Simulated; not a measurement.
# Pd2In2, PBEsol with spin-orbit coupling: a self-consistent calculation at fixed positions

Program: an electronic-structure code (development build), plane waves with its own PAW datasets. The cell is a known structure type with other elements put in, then strained and with its atoms displaced. It was generated, and needn't be a real material.

## Input

Lengths are in Å, energies in eV and positions fractional. Keys for the starting density, mixing and convergence are left out.

```yaml
crystal:
  lattice:
    - [2.041032, 3.534959, 0.007779]
    - [-1.988147, 3.504426, 0.036518]
    - [-0.038127, 0.03393, 5.410489]
  atoms:
    - { symbol: Pd, position: [0.01473, 0.942825, 0.996238], spin: 1, spin_axis: [-0.00705, 0.00627, 0.99996] }
    - { symbol: Pd, position: [0.037077, 0.98619, 0.522372], spin: 1, spin_axis: [-0.00705, 0.00627, 0.99996] }
    - { symbol: In, position: [0.320988, 0.351512, 0.261101] }
    - { symbol: In, position: [0.681031, 0.636455, 0.753036] }
kpoints:
  mp_grid: { grid: [5, 5, 4], shift: [0.5, 0.0, 0.0] }
magnetization:
  noncollinear: true
  spin_orbit: true
scf:
  occupations: { method: fermi_dirac }
hamiltonian:
  pseudopotentials: { kind: paw_fr }
  xc: pbesol
basis:
  ecutwfc: 420
```

## Result

- Free energy: -24873.2406 eV per cell, -6218.3101 eV per atom (its zero depends on the PAW datasets)
- Energy extrapolated to zero smearing: -24873.2151 eV per cell
- Valence electrons: 62
- k-points at the start of the run: 100
- Spin: spinor wavefunctions, with every site's spin moment under 0.01 μB

Electrons near each atom are the smooth valence density's integral over a sphere (radii in Å: Pd 1.40, In 1.40). The spheres may overlap, only waves up to 11 Å⁻¹ are summed, and the values aren't ionic charges.

| Atom | Electrons |
|---|---|
| Pd 1 | 17.52 |
| Pd 2 | 17.53 |
| In 3 | 11.61 |
| In 4 | 11.66 |

Long-wave Fourier components of the smooth valence density, as its integral over the cell times exp(-iG·r), in electrons:

| h k l | d, Å | Re | Im |
|---|---|---|---|
| 0 0 1 | 5.410 | -0.39 | 2.59 |
| 1 0 0 | 3.519 | 18.4 | -4.19 |
| 1 1 0 | 3.519 | 17.9 | 1.30 |
| 0 1 0 | 3.474 | 14.4 | 5.29 |
| 1 1 1 | 2.967 | 13.5 | 6.43 |
| 1 0 -1 | 2.958 | 13.6 | 0.25 |
| 0 1 1 | 2.948 | -12.1 | 5.01 |
| 1 0 1 | 2.942 | -12.4 | 4.07 |
| 1 1 -1 | 2.933 | -13.4 | 1.86 |
| 0 1 -1 | 2.898 | 11.2 | 2.15 |
| 0 0 2 | 2.705 | 7.15 | -1.24 |
| 1 1 2 | 2.158 | 19.4 | -1.13 |
| 0 1 2 | 2.154 | 22.5 | 1.33 |
| 1 0 -2 | 2.151 | 20.2 | -0.43 |

This state isn't known to be the ground state.
